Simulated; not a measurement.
# BiBa2Sb2, a composed functional: a self-consistent calculation at fixed positions

Program: an electronic-structure code (development build), plane waves with its own PAW datasets. The cell is strained, with displaced atoms. It was generated, and needn't be a real material.

## Input

Lengths are in Å, energies in eV and positions fractional. Keys for the starting density, mixing and convergence are left out.

```yaml
crystal:
  lattice:
    - [-2.51224, 3.943434, 4.733614]
    - [4.89766, -0.053058, -0.020321]
    - [2.427308, 4.014114, -4.829703]
  atoms:
    - { symbol: Bi, position: [0.014602, 0.033655, 0.972389] }
    - { symbol: Ba, position: [0.717274, 0.167574, 0.300126] }
    - { symbol: Ba, position: [0.232776, 0.785888, 0.723152] }
    - { symbol: Sb, position: [0.683799, 0.470696, 0.658732] }
    - { symbol: Sb, position: [0.269467, 0.486261, 0.314091] }
kpoints:
  mp_grid: { grid: [3, 4, 3], shift: [0.5, 0.5, 0.0] }
magnetization:
  spin_polarized: false
scf:
  occupations: { method: fermi_dirac }
  lower_state_search: "off"
hamiltonian:
  pseudopotentials: { kind: paw }
  xc:
    exchange: { pbe: { weight: 1.0, kappa: 0.48, mu: 0.1115 } }
    correlation: pbesol
basis:
  ecutwfc: 420
```

## Result

- Free energy: -36698.5452 eV per cell, -7339.7090 eV per atom (its zero depends on the PAW datasets)
- Energy extrapolated to zero smearing: -36698.5052 eV per cell
- Valence electrons: 65
- k-points at the start of the run: 18
- Spin: not polarised

Electrons near each atom are the smooth valence density's integral over a sphere (radii in Å: Bi 1.40, Ba 1.40, Sb 1.40). The spheres may overlap, only waves up to 11 Å⁻¹ are summed, and the values aren't ionic charges.

| Atom | Electrons |
|---|---|
| Bi 1 | 12.81 |
| Ba 2 | 7.37 |
| Ba 3 | 7.40 |
| Sb 4 | 13.12 |
| Sb 5 | 13.08 |

Long-wave Fourier components of the smooth valence density, as its integral over the cell times exp(-iG·r), in electrons:

| h k l | d, Å | Re | Im |
|---|---|---|---|
| 0 0 1 | 6.186 | -3.26 | 1.44 |
| 1 0 0 | 6.035 | 5.03 | -2.25 |
| 1 0 -1 | 4.770 | 22.5 | -4.25 |
| 1 -1 -1 | 4.372 | -12.1 | 0.98 |
| 0 1 0 | 4.341 | -7.95 | -4.72 |
| 1 -1 0 | 4.211 | 5.03 | 1.19 |
| 0 1 1 | 4.130 | 11.0 | 1.31 |
| 1 0 1 | 3.977 | 4.82 | -2.01 |
| 0 1 -1 | 3.166 | 21.5 | -1.37 |
| 1 -1 -2 | 3.155 | 27.8 | -2.75 |
| 2 -1 -1 | 3.148 | 15.3 | 0.58 |
| 0 0 2 | 3.093 | -8.74 | 1.95 |
| 1 1 0 | 3.091 | 19.4 | 1.11 |
| 2 0 0 | 3.018 | -13.4 | -8.00 |

This state isn't known to be the ground state.
